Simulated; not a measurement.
# Sr2CuO2Cl2, LDA with spin-orbit coupling: a self-consistent calculation at fixed positions

Program: an electronic-structure code (development build), plane waves with its own PAW datasets. The cell is strained, with displaced atoms. It was generated, and needn't be a real material.

## Input

Lengths are in Å, energies in eV and positions fractional. Keys for the starting density, mixing and convergence are left out.

```yaml
crystal:
  lattice:
    - [-0.047134, 3.994784, -0.053737]
    - [4.174439, -0.047134, 0.045944]
    - [1.973394, 2.079393, -8.028644]
  atoms:
    - { symbol: Sr, position: [0.371186, 0.370529, 0.198095] }
    - { symbol: Sr, position: [0.63249, 0.573157, 0.767113] }
    - { symbol: Cu, position: [0.017463, 0.002638, 0.033163], spin: 1, spin_axis: [0.23148, 0.24391, -0.94177] }
    - { symbol: O, position: [0.521457, 0.998286, 0.98643] }
    - { symbol: O, position: [0.964678, 0.432238, 0.012961] }
    - { symbol: Cl, position: [0.218098, 0.192281, 0.628673] }
    - { symbol: Cl, position: [0.773707, 0.77028, 0.374803] }
kpoints:
  mp_grid: { grid: [5, 5, 3], shift: [0.0, 0.5, 0.5] }
magnetization:
  noncollinear: true
  spin_orbit: true
scf:
  occupations: { method: cold, width: 0.0183 }
hamiltonian:
  pseudopotentials: { kind: paw_fr }
  xc: lda
basis:
  ecutwfc: 420
```

## Result

- Free energy: -16653.4148 eV per cell, -2379.0593 eV per atom (its zero depends on the PAW datasets)
- Energy extrapolated to zero smearing: -16653.4147 eV per cell
- Valence electrons: 65
- k-points at the start of the run: 75
- Spin: spinor wavefunctions, with every site's spin moment under 0.01 μB

Electrons near each atom are the smooth valence density's integral over a sphere (radii in Å: Sr 1.40, Cu 1.40, O 0.95, Cl 1.28). The spheres may overlap, only waves up to 11 Å⁻¹ are summed, and the values aren't ionic charges.

| Atom | Electrons |
|---|---|
| Sr 1 | 8.08 |
| Sr 2 | 8.00 |
| Cu 3 | 19.01 |
| O 4 | 5.56 |
| O 5 | 5.62 |
| Cl 6 | 6.20 |
| Cl 7 | 6.18 |

Long-wave Fourier components of the smooth valence density, as the integral over the cell of the density times exp(-iG·r), in electrons:

| h k l | d, Å | Re | Im |
|---|---|---|---|
| 0 0 1 | 8.021 | 24.2 | -3.24 |
| 0 1 0 | 4.060 | 9.09 | -3.91 |
| 0 1 1 | 4.017 | 12.1 | -6.90 |
| 0 0 2 | 4.011 | 13.9 | -8.88 |
| 1 0 1 | 3.899 | 10.3 | -4.95 |
| 1 0 0 | 3.851 | 9.21 | 0.20 |
| 0 1 -1 | 3.325 | 12.6 | -0.45 |
| 0 1 2 | 3.256 | 10.4 | -5.48 |
| 1 0 2 | 3.240 | 8.20 | -6.79 |
| 1 0 -1 | 3.160 | 13.9 | 2.97 |
| 1 -1 0 | 2.918 | 20.9 | -2.07 |
| 1 1 1 | 2.853 | 19.7 | -3.70 |
| 1 -1 1 | 2.773 | 4.28 | -2.56 |
| 1 -1 -1 | 2.712 | 1.32 | 3.32 |

This state isn't known to be the ground state.
